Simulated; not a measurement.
# Bi8O8Br4Sr4Ba4F12, a composed functional: a self-consistent calculation at fixed positions

Program: an electronic-structure code (development build), plane waves with its own PAW datasets. The cell is a stack of two films. It was generated, and needn't be a real material.

## Input

Lengths are in Å, energies in eV and positions fractional. Keys for the starting density, mixing and convergence are left out.

```yaml
crystal:
  lattice:
    - [6.937885, -0.150068, 0.006687]
    - [2.992546, -5.594918, 0.026395]
    - [0.021873, -0.095988, 22.342294]
  atoms:
    - { symbol: Bi, position: [0.046548, 0.705405, 0.167516] }
    - { symbol: Bi, position: [0.046346, 0.722664, 0.440885] }
    - { symbol: Bi, position: [0.362818, 0.561484, 0.030057] }
    - { symbol: Bi, position: [0.361136, 0.534729, 0.299111] }
    - { symbol: O, position: [0.205207, 0.887863, 0.239657] }
    - { symbol: O, position: [0.221659, 0.862472, 0.498247] }
    - { symbol: O, position: [0.234238, 0.368329, 0.098297] }
    - { symbol: O, position: [0.215199, 0.388623, 0.362351] }
    - { symbol: O, position: [0.214691, 0.355657, 0.23487] }
    - { symbol: O, position: [0.212499, 0.367973, 0.504266] }
    - { symbol: O, position: [0.206524, 0.88706, 0.099146] }
    - { symbol: O, position: [0.191272, 0.889065, 0.361775] }
    - { symbol: Br, position: [0.741743, 0.354557, 0.176375] }
    - { symbol: Br, position: [0.726573, 0.382945, 0.435411] }
    - { symbol: Br, position: [0.689745, 0.878055, 0.036072] }
    - { symbol: Br, position: [0.705637, 0.848831, 0.299004] }
    - { symbol: Sr, position: [0.42656, 0.006402, 0.163007] }
    - { symbol: Sr, position: [0.434507, 0.0332, 0.42927] }
    - { symbol: Sr, position: [0.994279, 0.228577, 0.030617] }
    - { symbol: Sr, position: [0.98793, 0.252898, 0.297403] }
    - { symbol: Bi, position: [0.501331, 0.749406, 0.62961] }
    - { symbol: Bi, position: [0.181232, 0.398445, 0.86129] }
    - { symbol: Bi, position: [0.836185, 0.076504, 0.740943] }
    - { symbol: Bi, position: [0.519944, 0.769977, 0.977689] }
    - { symbol: Ba, position: [0.851183, 0.054133, 0.573604] }
    - { symbol: Ba, position: [0.488282, 0.752415, 0.798294] }
    - { symbol: Ba, position: [0.18011, 0.382263, 0.688842] }
    - { symbol: Ba, position: [0.856267, 0.057269, 0.917798] }
    - { symbol: F, position: [0.660709, 0.952427, 0.681658] }
    - { symbol: F, position: [0.32042, 0.628622, 0.908256] }
    - { symbol: F, position: [0.866245, 0.521039, 0.577622] }
    - { symbol: F, position: [0.536279, 0.197869, 0.806943] }
    - { symbol: F, position: [0.374148, 0.522578, 0.575257] }
    - { symbol: F, position: [0.025584, 0.186796, 0.805312] }
    - { symbol: F, position: [0.151723, 0.952031, 0.679256] }
    - { symbol: F, position: [0.827407, 0.625282, 0.908885] }
    - { symbol: F, position: [0.65689, 0.433689, 0.703546] }
    - { symbol: F, position: [0.334834, 0.085326, 0.930343] }
    - { symbol: F, position: [0.333696, 0.055208, 0.552124] }
    - { symbol: F, position: [0.008799, 0.707655, 0.786132] }
kpoints:
  mp_grid: { grid: [3, 3, 1], shift: [0.0, 0.0, 0.5] }
magnetization:
  spin_polarized: false
scf:
  occupations: { method: fermi_dirac }
  lower_state_search: "off"
hamiltonian:
  pseudopotentials: { kind: paw }
  xc: { exchange: r2scan, correlation: pbe }
basis:
  ecutwfc: 500
```

## Result

- Free energy: -162793.9557 eV per cell, -4069.8489 eV per atom (its zero depends on the PAW datasets)
- Energy extrapolated to zero smearing: -162793.7641 eV per cell
- Valence electrons: 360
- k-points at the start of the run: 5
- Spin: not polarised

Electrons near each atom are the smooth valence density's integral over a sphere (radii in Å: Bi 1.40, O 0.95, Br 1.40, Sr 1.40, Ba 1.40, F 0.96). The spheres may overlap, only waves up to 11 Å⁻¹ are summed, and the values aren't ionic charges.

| Atom | Electrons |
|---|---|
| Bi 1 | 12.45 |
| Bi 2 | 12.55 |
| Bi 3 | 13.02 |
| Bi 4 | 12.59 |
| O 5 | 5.57 |
| O 6 | 5.52 |
| O 7 | 5.60 |
| O 8 | 5.63 |
| O 9 | 5.61 |
| O 10 | 5.42 |
| O 11 | 5.62 |
| O 12 | 5.56 |
| Br 13 | 6.11 |
| Br 14 | 6.09 |
| Br 15 | 6.70 |
| Br 16 | 6.11 |
| Sr 17 | 8.02 |
| Sr 18 | 7.97 |
| Sr 19 | 8.03 |
| Sr 20 | 8.06 |
| Bi 21 | 12.57 |
| Bi 22 | 12.72 |
| Bi 23 | 12.85 |
| Bi 24 | 13.66 |
| Ba 25 | 7.28 |
| Ba 26 | 7.31 |
| Ba 27 | 7.29 |
| Ba 28 | 7.36 |
| F 29 | 6.76 |
| F 30 | 6.73 |
| F 31 | 6.65 |
| F 32 | 6.71 |
| F 33 | 6.63 |
| F 34 | 6.73 |
| F 35 | 6.73 |
| F 36 | 6.73 |
| F 37 | 6.78 |
| F 38 | 6.80 |
| F 39 | 6.62 |
| F 40 | 6.74 |

Long-wave Fourier components of the smooth valence density, as its integral over the cell times exp(-iG·r), in electrons:

| h k l | d, Å | Re | Im |
|---|---|---|---|
| 0 0 1 | 22.342 | 8.44 | 20.7 |
| 0 0 2 | 11.171 | -4.61 | 1.66 |
| 0 0 3 | 7.447 | 8.36 | 5.42 |
| 1 0 0 | 6.047 | 3.11 | -54.7 |
| 1 0 -1 | 5.840 | 26.1 | 8.10 |
| 1 0 1 | 5.833 | -40.3 | -9.22 |
| 1 1 0 | 5.706 | 5.37 | 1.70 |
| 0 0 4 | 5.585 | 6.01 | 2.59 |
| 1 1 1 | 5.537 | 3.22 | -3.74 |
| 0 1 0 | 5.529 | -2.57 | 22.0 |
| 1 1 -1 | 5.520 | -13.2 | -2.32 |
| 0 1 1 | 5.378 | 1.68 | 15.2 |
| 0 1 -1 | 5.356 | -13.9 | -10.4 |
| 1 0 -2 | 5.323 | -27.4 | -23.6 |

This state isn't known to be the ground state.
